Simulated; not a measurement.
# Er2Cl2O4H4, PBE: a self-consistent calculation at fixed positions

Program: an electronic-structure code (development build), plane waves with its own PAW datasets. The cell is strained, with displaced atoms. It was generated, and needn't be a real material.

## Input

Lengths are in Å, energies in eV and positions fractional. Keys for the starting density, mixing and convergence are left out.

```yaml
crystal:
  lattice:
    - [6.095372, -0.093059, -0.049468]
    - [-0.053823, 3.580196, 0.016996]
    - [-1.863131, 0.057606, 6.275717]
  atoms:
    - { symbol: Er, position: [0.279236, 0.250235, 0.118039] }
    - { symbol: Er, position: [0.708284, 0.75356, 0.887917] }
    - { symbol: Cl, position: [0.224215, 0.784991, 0.422888] }
    - { symbol: Cl, position: [0.765805, 0.239359, 0.583821] }
    - { symbol: O, position: [0.104051, 0.754755, 0.91114] }
    - { symbol: O, position: [0.900459, 0.205822, 0.081812] }
    - { symbol: H, position: [0.12923, 0.747843, 0.773804] }
    - { symbol: H, position: [0.867261, 0.273203, 0.240465] }
    - { symbol: O, position: [0.553058, 0.744863, 0.160169] }
    - { symbol: O, position: [0.450129, 0.269073, 0.851947] }
    - { symbol: H, position: [0.654141, 0.759215, 0.305159] }
    - { symbol: H, position: [0.338486, 0.245624, 0.693814] }
kpoints:
  mp_grid: { grid: [3, 5, 3], shift: [0.5, 0.5, 0.0] }
magnetization:
  spin_polarized: false
scf:
  occupations: { method: fermi_dirac }
  lower_state_search: "off"
hamiltonian:
  pseudopotentials: { kind: paw }
  xc: pbe
basis:
  ecutwfc: 420
```

## Result

- Free energy: -28675.4307 eV per cell, -2389.6192 eV per atom (its zero depends on the PAW datasets)
- Energy extrapolated to zero smearing: -28674.8044 eV per cell
- Valence electrons: 86
- k-points at the start of the run: 23
- Spin: not polarised

Electrons near each atom are the smooth valence density's integral over a sphere (radii in Å: Er 1.40, Cl 1.28, O 0.95, H 0.66). The spheres may overlap, only waves up to 11 Å⁻¹ are summed, and the values aren't ionic charges.

| Atom | Electrons |
|---|---|
| Er 1 | 20.03 |
| Er 2 | 20.05 |
| Cl 3 | 6.27 |
| Cl 4 | 6.26 |
| O 5 | 5.90 |
| O 6 | 5.77 |
| H 7 | 1.08 |
| H 8 | 0.70 |
| O 9 | 5.88 |
| O 10 | 5.81 |
| H 11 | 1.05 |
| H 12 | 0.84 |

Long-wave Fourier components of the smooth valence density, as the integral over the cell of the density times exp(-iG·r), in electrons:

| h k l | d, Å | Re | Im |
|---|---|---|---|
| 0 0 1 | 6.260 | 34.4 | -0.35 |
| 1 0 0 | 5.828 | -8.33 | -0.31 |
| 1 0 -1 | 5.067 | 15.2 | 0.72 |
| 1 0 1 | 3.754 | -22.6 | -0.37 |
| 0 1 0 | 3.579 | 2.32 | 0.17 |
| 1 0 -2 | 3.171 | 21.3 | 1.70 |
| 0 0 2 | 3.130 | 6.99 | 0.25 |
| 0 1 1 | 3.119 | -13.0 | -0.66 |
| 0 1 -1 | 3.095 | 13.1 | 1.08 |
| 1 -1 0 | 3.086 | 20.9 | 1.37 |
| 1 1 0 | 3.014 | -17.2 | -0.30 |
| 2 0 -1 | 2.998 | -14.5 | -1.90 |
| 1 -1 -1 | 2.966 | 18.0 | 3.43 |
| 2 0 0 | 2.914 | -22.9 | -2.71 |

This state isn't known to be the ground state. Spin polarisation was switched off, and a magnetic state may lie much lower.
